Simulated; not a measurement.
# CrF3K, a composed functional: a self-consistent calculation at fixed positions

Program: an electronic-structure code (development build), plane waves with its own PAW datasets. The cell is a known structure type with other elements put in, at an estimated volume. It was generated, and needn't be a real material.

## Input

Lengths are in Å, energies in eV and positions fractional. Keys for the starting density, mixing and convergence are left out.

```yaml
crystal:
  lattice:
    - [4.173997, 0.0, 0.0]
    - [0.0, 4.173997, 0.0]
    - [0.0, 0.0, 4.173997]
  atoms:
    - { symbol: Cr, position: [0.5, 0.5, 0.5], spin: 3.0 }
    - { symbol: F, position: [0.5, 0.5, 0.0] }
    - { symbol: F, position: [0.0, 0.5, 0.5] }
    - { symbol: F, position: [0.5, 0.0, 0.5] }
    - { symbol: K, position: [0.0, 0.0, 0.0] }
kpoints:
  mp_grid: { grid: [3, 3, 3], shift: [0, 0, 0] }
magnetization:
  spin_polarized: true
scf:
  occupations: { method: gaussian, width: 0.0115 }
hamiltonian:
  pseudopotentials: { kind: paw }
  xc:
    exchange: pbe
    correlation: pbe
    exx: [{ coeff: 0.295, omega: 0.416 }, { coeff: 0.099 }]
basis:
  ecutwfc: 420
```

## Result

The hybrid ran on the mesh above. Its free energy and density were then corrected to a 4×4×4 mesh, by adding the change that a PBE run showed between the two meshes.

- Free energy: -7345.2052 eV per cell, -1469.0410 eV per atom (its zero depends on the PAW datasets)
- Valence electrons: 44
- Spin: collinear
- Total spin moment of the cell: about 4.0 μB

Electrons near each atom are the smooth valence density's integral over a sphere (radii in Å: Cr 1.40, F 0.96, K 1.40). The spheres may overlap, only waves up to 11 Å⁻¹ are summed, and the values aren't ionic charges. The spin moments are the program's own, from other spheres that don't overlap.

| Atom | Electrons | Spin moment, μB |
|---|---|---|
| Cr 1 | 13.24 | 3.27 |
| F 2 | 6.78 | 0.06 |
| F 3 | 6.78 | 0.06 |
| F 4 | 6.77 | 0.01 |
| K 5 | 7.81 | 0.00 |

Long-wave Fourier components of the smooth valence density, as its integral over the cell times exp(-iG·r), in electrons:

| h k l | d, Å | Re | Im |
|---|---|---|---|
| 0 0 1 | 4.174 | -10.9 | 0.00 |
| 0 1 0 | 4.174 | -11.0 | 0.00 |
| 1 0 0 | 4.174 | -10.9 | 0.00 |
| 0 1 1 | 2.951 | 8.77 | 0.00 |
| 0 1 -1 | 2.951 | 8.77 | 0.00 |
| 1 0 1 | 2.951 | 8.67 | 0.00 |
| 1 0 -1 | 2.951 | 8.67 | 0.00 |
| 1 1 0 | 2.951 | 8.77 | 0.00 |
| 1 -1 0 | 2.951 | 8.77 | 0.00 |
| 1 1 1 | 2.410 | 10.3 | 0.00 |
| 1 1 -1 | 2.410 | 10.3 | 0.00 |
| 1 -1 1 | 2.410 | 10.3 | 0.00 |
| 1 -1 -1 | 2.410 | 10.3 | 0.00 |
| 0 0 2 | 2.087 | 22.8 | 0.00 |

A later search on this cell and these settings reached a state 10 meV per atom lower, so the state above isn't the ground state.
